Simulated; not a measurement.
# Mo2Al2B2, r2SCAN with spin-orbit coupling: a self-consistent calculation at fixed positions

Program: an electronic-structure code (development build), plane waves with its own PAW datasets. The cell matches entry 1528606 of the Crystallography Open Database, at 1.012 times its volume per atom.

## Input

Lengths are in Å, energies in eV and positions fractional. Keys for the starting density, mixing and convergence are left out.

```yaml
crystal:
  lattice:
    - [3.225194, 0.0, 0.0]
    - [1.612597, -7.021224, 0.0]
    - [0.0, 0.0, -3.114743]
  atoms:
    - { symbol: Mo, position: [0.0891, 0.8218, 0.75] }
    - { symbol: Mo, position: [0.9109, 0.1782, 0.25] }
    - { symbol: Al, position: [0.304, 0.392, 0.75] }
    - { symbol: Al, position: [0.696, 0.608, 0.25] }
    - { symbol: B, position: [0.465, 0.07, 0.75] }
    - { symbol: B, position: [0.535, 0.93, 0.25] }
kpoints:
  mp_grid: { grid: [6, 3, 6], shift: [0.0, 0.5, 0.0] }
magnetization:
  noncollinear: true
  spin_orbit: true
scf:
  occupations: { method: fermi_dirac, width: 0.0167 }
hamiltonian:
  pseudopotentials: { kind: paw_fr }
  xc: r2scan
basis:
  ecutwfc: 500
```

## Result

- Free energy: -11320.1996 eV per cell, -1886.6999 eV per atom (its zero depends on the PAW datasets)
- Energy extrapolated to zero smearing: -11320.1982 eV per cell
- Valence electrons: 40
- k-points at the start of the run: 40
- Spin: spinor wavefunctions, with every site's spin moment under 0.01 μB

Electrons near each atom are the smooth valence density's integral over a sphere (radii in Å: Mo 1.40, Al 1.40, B 1.15). The spheres may overlap, only waves up to 11 Å⁻¹ are summed, and the values aren't ionic charges.

| Atom | Electrons |
|---|---|
| Mo 1 | 12.97 |
| Mo 2 | 12.97 |
| Al 3 | 2.50 |
| Al 4 | 2.50 |
| B 5 | 3.24 |
| B 6 | 3.24 |

Long-wave Fourier components of the smooth valence density, as its integral over the cell times exp(-iG·r), in electrons:

| h k l | d, Å | Re | Im |
|---|---|---|---|
| 0 1 0 | 7.021 | 12.0 | 0.00 |
| 0 2 0 | 3.511 | -8.61 | 0.00 |
| 1 0 0 | 3.143 | 10.5 | 0.00 |
| 1 1 0 | 3.143 | 10.5 | 0.00 |
| 0 1 1 | 2.847 | -11.5 | 0.00 |
| 0 1 -1 | 2.847 | 11.5 | 0.00 |
| 1 2 0 | 2.656 | -2.80 | 0.00 |
| 1 -1 0 | 2.656 | -2.80 | 0.00 |
| 0 3 0 | 2.340 | -10.4 | 0.00 |
| 0 2 1 | 2.330 | -7.47 | 0.00 |
| 0 2 -1 | 2.330 | 7.47 | 0.00 |
| 1 0 1 | 2.212 | 5.70 | 0.00 |
| 1 0 -1 | 2.212 | -5.70 | 0.00 |
| 1 1 1 | 2.212 | -5.70 | 0.00 |

This state isn't known to be the ground state.
